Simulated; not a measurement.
# Zn2C2O6, PBE: a self-consistent calculation at fixed positions

Program: an electronic-structure code (development build), plane waves with its own PAW datasets. The cell is disordered. It was generated, and needn't be a real material.

## Input

Lengths are in Å, energies in eV and positions fractional. Keys for the starting density, mixing and convergence are left out.

```yaml
crystal:
  lattice:
    - [4.573978, -0.546146, 0.370291]
    - [0.369936, 5.146483, -0.50096]
    - [0.033281, 0.87793, 3.915874]
  atoms:
    - { symbol: Zn, position: [0.794459, 0.531567, 0.074617] }
    - { symbol: Zn, position: [0.556409, 0.200173, 0.611367] }
    - { symbol: C, position: [0.197686, 0.069984, 0.272812] }
    - { symbol: C, position: [0.468329, 0.643253, 0.647482] }
    - { symbol: O, position: [0.213808, 0.80052, 0.966888] }
    - { symbol: O, position: [0.550416, 0.880228, 0.226732] }
    - { symbol: O, position: [0.079146, 0.371162, 0.662198] }
    - { symbol: O, position: [0.864516, 0.10043, 0.0154] }
    - { symbol: O, position: [0.024996, 0.727511, 0.484893] }
    - { symbol: O, position: [0.282739, 0.45438, 0.162581] }
kpoints:
  mp_grid: { grid: [4, 4, 5], shift: [0.0, 0.0, 0.0] }
magnetization:
  spin_polarized: false
scf:
  occupations: { method: fermi_dirac }
  lower_state_search: "off"
hamiltonian:
  pseudopotentials: { kind: paw }
  xc: pbe
basis:
  ecutwfc: 420
```

## Result

- Free energy: -10514.9761 eV per cell, -1051.4976 eV per atom (its zero depends on the PAW datasets)
- Energy extrapolated to zero smearing: -10514.9016 eV per cell
- Valence electrons: 68
- k-points at the start of the run: 42
- Spin: not polarised

Electrons near each atom are the smooth valence density's integral over a sphere (radii in Å: Zn 1.40, C 1.06, O 0.95). The spheres may overlap, only waves up to 11 Å⁻¹ are summed, and the values aren't ionic charges.

| Atom | Electrons |
|---|---|
| Zn 1 | 11.02 |
| Zn 2 | 10.91 |
| C 3 | 3.13 |
| C 4 | 3.09 |
| O 5 | 5.35 |
| O 6 | 5.40 |
| O 7 | 5.35 |
| O 8 | 5.38 |
| O 9 | 5.34 |
| O 10 | 5.37 |

Long-wave Fourier components of the smooth valence density, as the integral over the cell of the density times exp(-iG·r), in electrons:

| h k l | d, Å | Re | Im |
|---|---|---|---|
| 0 1 0 | 5.134 | -5.78 | -1.14 |
| 1 0 0 | 4.604 | -0.16 | 1.69 |
| 0 0 1 | 3.973 | 4.68 | -3.48 |
| 1 -1 0 | 3.539 | -9.56 | -5.06 |
| 0 1 1 | 3.356 | 4.12 | 5.68 |
| 1 1 0 | 3.326 | -1.93 | 3.56 |
| 1 0 1 | 3.114 | 6.46 | 3.70 |
| 0 1 -1 | 2.965 | -11.0 | 4.90 |
| 1 0 -1 | 2.912 | 4.82 | 5.03 |
| 1 1 1 | 2.733 | -0.92 | -7.95 |
| 1 -1 -1 | 2.691 | 0.30 | 7.63 |
| 1 -1 1 | 2.598 | 3.37 | -1.42 |
| 0 2 0 | 2.567 | -0.77 | -2.96 |
| 1 1 -1 | 2.400 | 9.56 | -15.3 |

This state isn't known to be the ground state.
